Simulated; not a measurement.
# Si6N8, r2SCAN: a self-consistent calculation at fixed positions

Program: an electronic-structure code (development build), plane waves with its own PAW datasets. The cell is a crystal's, with a point defect. It was generated, and needn't be a real material.

## Input

Lengths are in Å, energies in eV and positions fractional. Keys for the starting density, mixing and convergence are left out.

```yaml
crystal:
  lattice:
    - [3.923035, 6.737593, 0.150966]
    - [-3.769156, 6.648751, -0.028544]
    - [0.068597, 0.027009, 2.905332]
  atoms:
    - { symbol: Si, position: [0.789157, 0.390124, 0.241076] }
    - { symbol: "N", position: [0.606358, 0.166996, 0.745293] }
    - { symbol: Si, position: [0.820755, 0.739298, 0.277041] }
    - { symbol: Si, position: [0.228133, 0.610498, 0.786642] }
    - { symbol: Si, position: [0.406172, 0.831224, 0.286766] }
    - { symbol: Si, position: [0.1756, 0.219729, 0.780841] }
    - { symbol: "N", position: [0.044328, 0.313769, 0.250333] }
    - { symbol: Si, position: [0.671531, 0.349271, 0.760801] }
    - { symbol: "N", position: [0.680463, 0.029402, 0.236697] }
    - { symbol: "N", position: [0.963499, 0.695352, 0.787382] }
    - { symbol: "N", position: [0.303532, 0.679871, 0.298824] }
    - { symbol: "N", position: [0.337961, 0.938237, 0.743254] }
    - { symbol: "N", position: [0.333468, 0.326849, 0.230423] }
    - { symbol: "N", position: [0.667701, 0.671093, 0.769896] }
kpoints:
  mp_grid: { grid: [3, 3, 6], shift: [0.0, 0.5, 0.5] }
magnetization:
  spin_polarized: false
scf:
  occupations: { method: fermi_dirac }
  lower_state_search: "off"
hamiltonian:
  pseudopotentials: { kind: paw }
  xc: r2scan
basis:
  ecutwfc: 500
```

## Result

- Free energy: -6900.8006 eV per cell, -492.9143 eV per atom (its zero depends on the PAW datasets)
- Energy extrapolated to zero smearing: -6900.7332 eV per cell
- Valence electrons: 64
- k-points at the start of the run: 27
- Spin: not polarised

Electrons near each atom are the smooth valence density's integral over a sphere (radii in Å: Si 1.40, N 1.02). The spheres may overlap, only waves up to 11 Å⁻¹ are summed, and the values aren't ionic charges.

| Atom | Electrons |
|---|---|
| Si 1 | 5.02 |
| N 2 | 4.80 |
| Si 3 | 4.74 |
| Si 4 | 4.67 |
| Si 5 | 5.89 |
| Si 6 | 4.87 |
| N 7 | 5.36 |
| Si 8 | 5.15 |
| N 9 | 4.72 |
| N 10 | 5.27 |
| N 11 | 5.37 |
| N 12 | 5.49 |
| N 13 | 4.54 |
| N 14 | 4.84 |

Long-wave Fourier components of the smooth valence density, as its integral over the cell times exp(-iG·r), in electrons:

| h k l | d, Å | Re | Im |
|---|---|---|---|
| 1 0 0 | 6.729 | -5.30 | -0.43 |
| 1 1 0 | 6.691 | -5.88 | 0.93 |
| 0 1 0 | 6.600 | -3.22 | 1.27 |
| 2 1 0 | 3.896 | -9.04 | -3.30 |
| 1 -1 0 | 3.842 | -6.98 | 0.76 |
| 1 2 0 | 3.821 | 0.86 | 2.94 |
| 2 0 0 | 3.365 | -7.77 | -0.33 |
| 2 2 0 | 3.345 | -11.8 | 0.89 |
| 0 2 0 | 3.300 | -10.7 | -2.08 |
| 0 0 1 | 2.903 | 0.75 | 0.23 |
| 1 0 1 | 2.715 | -3.83 | -0.46 |
| 0 1 -1 | 2.688 | 5.73 | -3.01 |
| 1 1 1 | 2.680 | 0.80 | -0.47 |
| 1 1 -1 | 2.646 | -4.37 | 2.42 |

This state isn't known to be the ground state.
